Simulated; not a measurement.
# RbC4O4, PBE: a self-consistent calculation at fixed positions

Program: an electronic-structure code (development build), plane waves with its own PAW datasets. The system is an isolated atom, molecule or cluster in a periodic box.

## Input

Lengths are in Å, energies in eV and positions fractional. Keys for the starting density, mixing and convergence are left out.

```yaml
crystal:
  lattice:
    - [17.037984, 0.0, 0.0]
    - [0.0, 16.971796, 0.0]
    - [0.0, 0.0, 15.508559]
  atoms:
    - { symbol: Rb, position: [0.494535712, 0.502827301, 0.506444333] }
    - { symbol: C, position: [0.523278461, 0.373751348, 0.612487833] }
    - { symbol: O, position: [0.533716834, 0.317113652, 0.650763578] }
    - { symbol: C, position: [0.364287774, 0.459434124, 0.388939434] }
    - { symbol: O, position: [0.315881748, 0.449505678, 0.347033404] }
    - { symbol: C, position: [0.622817445, 0.545594032, 0.410689021] }
    - { symbol: O, position: [0.684118252, 0.561199447, 0.374510238] }
    - { symbol: C, position: [0.442402953, 0.63015176, 0.609915951] }
    - { symbol: O, position: [0.421884955, 0.682886348, 0.652966596] }
kpoints:
  mp_grid: { grid: [1, 1, 1], shift: [0.0, 0.0, 0.0] }
magnetization:
  spin_polarized: true
scf:
  occupations: { method: gaussian, width: 0.0264 }
hamiltonian:
  pseudopotentials: { kind: paw }
  xc: pbe
basis:
  ecutwfc: 420
```

## Result

- Free energy: -6533.1081 eV per cell, -725.9009 eV per atom (its zero depends on the PAW datasets)
- Energy extrapolated to zero smearing: -6533.1080 eV per cell
- Valence electrons: 49
- k-points at the start of the run: 1
- Spin: collinear
- Total spin moment of the cell: about 1.0 μB

Electrons near each atom are the smooth valence density's integral over a sphere (radii in Å: Rb 1.40, C 1.06, O 0.95). The spheres may overlap, only waves up to 11 Å⁻¹ are summed, and the values aren't ionic charges. The spin moments are the program's own, from other spheres that don't overlap.

| Atom | Electrons | Spin moment, μB |
|---|---|---|
| Rb 1 | 7.51 | 0.01 |
| C 2 | 4.74 | 0.03 |
| O 3 | 5.97 | 0.03 |
| C 4 | 5.17 | 0.01 |
| O 5 | 6.13 | 0.01 |
| C 6 | 4.38 | 0.06 |
| O 7 | 5.84 | 0.04 |
| C 8 | 4.59 | 0.04 |
| O 9 | 5.92 | 0.03 |

Long-wave Fourier components of the smooth valence density, as its integral over the cell times exp(-iG·r), in electrons:

| h k l | d, Å | Re | Im |
|---|---|---|---|
| 1 0 0 | 17.038 | -37.4 | -2.73 |
| 0 1 0 | 16.972 | -37.6 | 0.82 |
| 0 0 1 | 15.509 | -35.3 | 1.45 |
| 1 1 0 | 12.024 | 27.3 | 1.77 |
| 1 -1 0 | 12.024 | 27.6 | 1.56 |
| 1 0 1 | 11.469 | 28.4 | -6.48 |
| 1 0 -1 | 11.469 | 26.6 | 8.29 |
| 0 1 1 | 11.449 | 28.1 | 4.20 |
| 0 1 -1 | 11.449 | 28.1 | -6.04 |
| 1 1 1 | 9.503 | -21.2 | 8.26 |
| 1 1 -1 | 9.503 | -20.5 | -8.59 |
| 1 -1 1 | 9.503 | -21.1 | -7.09 |
| 1 -1 -1 | 9.503 | -22.3 | 6.11 |
| 2 0 0 | 8.519 | 14.5 | 4.22 |

This state isn't known to be the ground state.
